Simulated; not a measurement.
# Cu2Zn2S2, B3LYP: a self-consistent calculation at fixed positions

Program: an electronic-structure code (development build), plane waves with its own PAW datasets. The cell is a known structure type with other elements put in, then strained and with its atoms displaced. It was generated, and needn't be a real material.

## Input

Lengths are in Å, energies in eV and positions fractional. Keys for the starting density, mixing and convergence are left out.

```yaml
crystal:
  lattice:
    - [3.850898, -0.00715, -0.041913]
    - [-0.00709, 3.759296, 0.056483]
    - [-0.064427, 0.08757, 5.977098]
  atoms:
    - { symbol: Cu, position: [0.222562, 0.745254, 0.115643], spin: 1.0 }
    - { symbol: Cu, position: [0.749367, 0.250103, 0.897608], spin: 1.0 }
    - { symbol: Zn, position: [0.226028, 0.239004, 0.45833] }
    - { symbol: Zn, position: [0.766157, 0.713358, 0.564913] }
    - { symbol: S, position: [0.275467, 0.228613, 0.887883] }
    - { symbol: S, position: [0.73023, 0.73394, 0.15228] }
kpoints:
  mp_grid: { grid: [3, 3, 2], shift: [0, 0, 0] }
magnetization:
  spin_polarized: true
scf:
  occupations: { method: fermi_dirac }
hamiltonian:
  pseudopotentials: { kind: paw }
  xc: b3lyp
basis:
  ecutwfc: 420
```

## Result

The hybrid ran on the mesh above. Its free energy and density were then corrected to a 5×5×3 mesh, by adding the change that a BLYP run showed between the two meshes.

- Free energy: -21727.2916 eV per cell, -3621.2153 eV per atom (its zero depends on the PAW datasets)
- Valence electrons: 74
- k-points at the start of the run: 10
- Spin: collinear
- Total spin moment of the cell: about 0.2 μB

Electrons near each atom are the smooth valence density's integral over a sphere (radii in Å: Cu 1.40, Zn 1.40, S 1.32). The spheres may overlap, only waves up to 11 Å⁻¹ are summed, and the values aren't ionic charges. The spin moments are the program's own, from other spheres that don't overlap.

| Atom | Electrons | Spin moment, μB |
|---|---|---|
| Cu 1 | 19.77 | 0.02 |
| Cu 2 | 19.74 | 0.03 |
| Zn 3 | 11.14 | 0.02 |
| Zn 4 | 11.17 | 0.02 |
| S 5 | 6.34 | 0.02 |
| S 6 | 6.18 | 0.02 |

Long-wave Fourier components of the smooth valence density, as its integral over the cell times exp(-iG·r), in electrons:

| h k l | d, Å | Re | Im |
|---|---|---|---|
| 0 0 1 | 5.974 | 13.5 | -0.49 |
| 1 0 0 | 3.850 | 4.03 | 0.31 |
| 0 1 0 | 3.758 | -1.86 | -0.23 |
| 1 0 -1 | 3.269 | 19.4 | 2.54 |
| 0 1 1 | 3.224 | 18.8 | -0.88 |
| 1 0 1 | 3.205 | -21.0 | -0.97 |
| 0 1 -1 | 3.139 | -16.4 | -0.54 |
| 0 0 2 | 2.987 | 18.3 | -2.27 |
| 1 -1 0 | 2.694 | -7.89 | -4.60 |
| 1 1 0 | 2.685 | 7.53 | -0.34 |
| 1 -1 -1 | 2.490 | -32.2 | -1.48 |
| 1 1 1 | 2.455 | 33.0 | 2.83 |
| 1 1 -1 | 2.443 | 30.2 | 5.73 |
| 1 -1 1 | 2.423 | -31.1 | 1.09 |

This state isn't known to be the ground state.
